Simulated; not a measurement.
# Fe2ZnB2, PBE: a self-consistent calculation at fixed positions

Program: an electronic-structure code (development build), plane waves with its own PAW datasets. The cell is a known structure type with other elements put in, then strained and with its atoms displaced. It was generated, and needn't be a real material.

## Input

Lengths are in Å, energies in eV and positions fractional. Keys for the starting density, mixing and convergence are left out.

```yaml
crystal:
  lattice:
    - [-0.000379, 3.197302, 0.057287]
    - [3.265712, -0.000379, 0.049504]
    - [1.566962, 1.522427, -4.195485]
  atoms:
    - { symbol: Fe, position: [0.774627, 0.252216, 0.515937] }
    - { symbol: Fe, position: [0.208856, 0.703444, 0.502124] }
    - { symbol: Zn, position: [0.986368, 0.988108, 0.03873] }
    - { symbol: B, position: [0.340927, 0.396512, 0.280316] }
    - { symbol: B, position: [0.641546, 0.622671, 0.714602] }
kpoints:
  mp_grid: { grid: [6, 6, 4], shift: [0.5, 0.0, 0.5] }
magnetization:
  spin_polarized: false
scf:
  occupations: { method: fermi_dirac }
  lower_state_search: "off"
hamiltonian:
  pseudopotentials: { kind: paw }
  xc: pbe
basis:
  ecutwfc: 420
```

## Result

- Free energy: -12587.7897 eV per cell, -2517.5579 eV per atom (its zero depends on the PAW datasets)
- Energy extrapolated to zero smearing: -12587.7187 eV per cell
- Valence electrons: 50
- k-points at the start of the run: 72
- Spin: not polarised

Electrons near each atom are the smooth valence density's integral over a sphere (radii in Å: Fe 1.40, Zn 1.40, B 1.15). The spheres may overlap, only waves up to 11 Å⁻¹ are summed, and the values aren't ionic charges.

| Atom | Electrons |
|---|---|
| Fe 1 | 17.89 |
| Fe 2 | 18.00 |
| Zn 3 | 11.50 |
| B 4 | 3.97 |
| B 5 | 3.85 |

Long-wave Fourier components of the smooth valence density, as its integral over the cell times exp(-iG·r), in electrons:

| h k l | d, Å | Re | Im |
|---|---|---|---|
| 0 0 1 | 4.245 | -18.2 | -0.86 |
| 0 1 0 | 3.079 | 2.71 | 0.28 |
| 1 0 0 | 3.027 | 11.5 | 0.87 |
| 0 1 1 | 3.016 | 11.5 | -0.99 |
| 1 0 1 | 2.956 | 0.70 | -1.43 |
| 1 -1 0 | 2.285 | -10.3 | 1.95 |
| 1 1 1 | 2.283 | -8.67 | -2.95 |
| 0 1 -1 | 2.172 | 9.72 | 2.42 |
| 1 0 -1 | 2.158 | 4.86 | 1.96 |
| 0 0 2 | 2.123 | 22.3 | -5.18 |
| 0 1 2 | 2.107 | 3.21 | -2.84 |
| 1 0 2 | 2.082 | 12.3 | -2.79 |
| 1 1 0 | 2.051 | 22.0 | 4.10 |
| 1 -1 -1 | 2.015 | 22.4 | 1.01 |

This state isn't known to be the ground state.
